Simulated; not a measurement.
# Y2Si2O7, PBE: a self-consistent calculation at fixed positions

Program: an electronic-structure code (development build), plane waves with its own PAW datasets. The cell is a slab in vacuum. It was generated, and needn't be a real material.

## Input

Lengths are in Å, energies in eV and positions fractional. Keys for the starting density, mixing and convergence are left out.

```yaml
crystal:
  lattice:
    - [7.232254, 0.0, 0.0]
    - [-2.203168, 6.341635, 0.0]
    - [0.0, 0.0, 19.43974913]
  atoms:
    - { symbol: "Y", position: [0.987617, 0.471508, 0.57853285] }
    - { symbol: "Y", position: [0.444983, 0.363644, 0.53665508] }
    - { symbol: Si, position: [0.971555, 0.931542, 0.53522239] }
    - { symbol: Si, position: [0.495484, 0.865673, 0.57371731] }
    - { symbol: O, position: [0.718776, 0.917037, 0.56062115] }
    - { symbol: O, position: [0.368143, 0.327361, 0.42146715] }
    - { symbol: O, position: [0.424843, 0.026982, 0.52305751] }
    - { symbol: O, position: [0.096749, 0.20637, 0.55750505] }
    - { symbol: O, position: [0.79592, 0.430361, 0.48102865] }
    - { symbol: O, position: [0.333663, 0.615732, 0.55010424] }
    - { symbol: O, position: [0.003017, 0.904084, 0.45524481] }
kpoints:
  mp_grid: { grid: [3, 3, 1], shift: [0.5, 0.5, 0.0] }
magnetization:
  spin_polarized: false
scf:
  occupations: { method: fermi_dirac }
hamiltonian:
  pseudopotentials: { kind: paw }
  xc: pbe
basis:
  ecutwfc: 420
efield:
  axis: 3
  dipole_correction: true
```

## Result

- Free energy: -12938.6732 eV per cell, -1176.2430 eV per atom (its zero depends on the PAW datasets)
- Energy extrapolated to zero smearing: -12938.4703 eV per cell
- Valence electrons: 72
- k-points at the start of the run: 5
- Spin: not polarised

Electrons near each atom are the smooth valence density's integral over a sphere (radii in Å: Y 1.40, Si 1.40, O 0.95). The spheres may overlap, only waves up to 11 Å⁻¹ are summed, and the values aren't ionic charges.

| Atom | Electrons |
|---|---|
| Y 1 | 8.80 |
| Y 2 | 8.94 |
| Si 3 | 4.80 |
| Si 4 | 5.74 |
| O 5 | 5.84 |
| O 6 | 5.22 |
| O 7 | 5.68 |
| O 8 | 5.69 |
| O 9 | 5.35 |
| O 10 | 5.74 |
| O 11 | 5.57 |

Long-wave Fourier components of the smooth valence density, as its integral over the cell times exp(-iG·r), in electrons:

| h k l | d, Å | Re | Im |
|---|---|---|---|
| 0 0 1 | 19.440 | -66.7 | 11.5 |
| 0 0 2 | 9.720 | 52.6 | -20.1 |
| 1 0 0 | 6.832 | -0.38 | -6.09 |
| 0 0 3 | 6.480 | -33.7 | 24.3 |
| 1 0 1 | 6.445 | 0.78 | 6.66 |
| 1 0 -1 | 6.445 | 0.75 | 4.23 |
| 0 1 0 | 6.342 | -4.95 | -8.88 |
| 0 1 1 | 6.029 | 3.25 | 6.97 |
| 0 1 -1 | 6.029 | 5.13 | 9.59 |
| 1 -1 0 | 5.667 | 6.46 | 0.04 |
| 1 0 2 | 5.589 | -2.24 | -5.10 |
| 1 0 -2 | 5.589 | -1.33 | -2.29 |
| 1 -1 1 | 5.440 | -12.9 | -3.83 |
| 1 -1 -1 | 5.440 | 0.56 | 5.13 |

This state isn't known to be the ground state.
